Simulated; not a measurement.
# K2W2F6, BLYP: a self-consistent calculation at fixed positions

Program: an electronic-structure code (development build), plane waves with its own PAW datasets. The cell is a known structure type with other elements put in, at an estimated volume. It was generated, and needn't be a real material.

## Input

Lengths are in Å, energies in eV and positions fractional. Keys for the starting density, mixing and convergence are left out.

```yaml
crystal:
  lattice:
    - [4.088762, 4.088762, 0.0]
    - [4.088762, -4.088762, 0.0]
    - [0.0, 0.0, 4.088762]
  atoms:
    - { symbol: K, position: [0.0, 0.0, 0.0] }
    - { symbol: K, position: [0.5, 0.5, 0.0] }
    - { symbol: W, position: [0.0, 0.5, 0.5], spin: 1.0 }
    - { symbol: W, position: [0.5, 0.0, 0.5], spin: -1.0 }
    - { symbol: F, position: [0.0, 0.5, 0.0] }
    - { symbol: F, position: [0.5, 0.0, 0.0] }
    - { symbol: F, position: [0.25, 0.75, 0.5] }
    - { symbol: F, position: [0.75, 0.25, 0.5] }
    - { symbol: F, position: [0.25, 0.25, 0.5] }
    - { symbol: F, position: [0.75, 0.75, 0.5] }
kpoints:
  mp_grid: { grid: [3, 3, 5], shift: [0.5, 0.5, 0.5] }
magnetization:
  spin_polarized: true
  magnetic_field: -4.34
scf:
  occupations: { method: gaussian, width: 0.0205 }
hamiltonian:
  pseudopotentials: { kind: paw }
  xc: blyp
basis:
  ecutwfc: 420
```

## Result

- Free energy: -28767.8407 eV per cell, -2876.7841 eV per atom (its zero depends on the PAW datasets)
- Energy extrapolated to zero smearing: -28767.8400 eV per cell
- Valence electrons: 88
- k-points at the start of the run: 9
- Spin: collinear
- Total spin moment of the cell: about 0.0 μB

Electrons near each atom are the smooth valence density's integral over a sphere (radii in Å: K 1.40, W 1.40, F 0.96). The spheres may overlap, only waves up to 11 Å⁻¹ are summed, and the values aren't ionic charges. The spin moments are the program's own, from other spheres that don't overlap.

| Atom | Electrons | Spin moment, μB |
|---|---|---|
| K 1 | 7.88 | 0.00 |
| K 2 | 7.88 | 0.00 |
| W 3 | 12.91 | 0.79 |
| W 4 | 12.91 | -0.79 |
| F 5 | 6.80 | 0.08 |
| F 6 | 6.80 | -0.08 |
| F 7 | 6.80 | 0.00 |
| F 8 | 6.80 | 0.00 |
| F 9 | 6.80 | 0.00 |
| F 10 | 6.80 | 0.00 |

Long-wave Fourier components of the smooth valence density, as its integral over the cell times exp(-iG·r), in electrons:

| h k l | d, Å | Re | Im |
|---|---|---|---|
| 0 0 1 | 4.089 | -18.9 | 0.00 |
| 1 1 0 | 4.089 | -19.1 | 0.00 |
| 1 -1 0 | 4.089 | -19.1 | 0.00 |
| 0 2 0 | 2.891 | 13.4 | 0.00 |
| 1 1 1 | 2.891 | 13.3 | 0.00 |
| 1 1 -1 | 2.891 | 13.3 | 0.00 |
| 1 -1 1 | 2.891 | 13.3 | 0.00 |
| 1 -1 -1 | 2.891 | 13.3 | 0.00 |
| 2 0 0 | 2.891 | 13.4 | 0.00 |
| 0 2 1 | 2.361 | 24.8 | 0.00 |
| 0 2 -1 | 2.361 | 24.8 | 0.00 |
| 2 0 1 | 2.361 | 24.8 | 0.00 |
| 2 0 -1 | 2.361 | 24.8 | 0.00 |
| 0 0 2 | 2.044 | 38.6 | 0.00 |

This state isn't known to be the ground state.
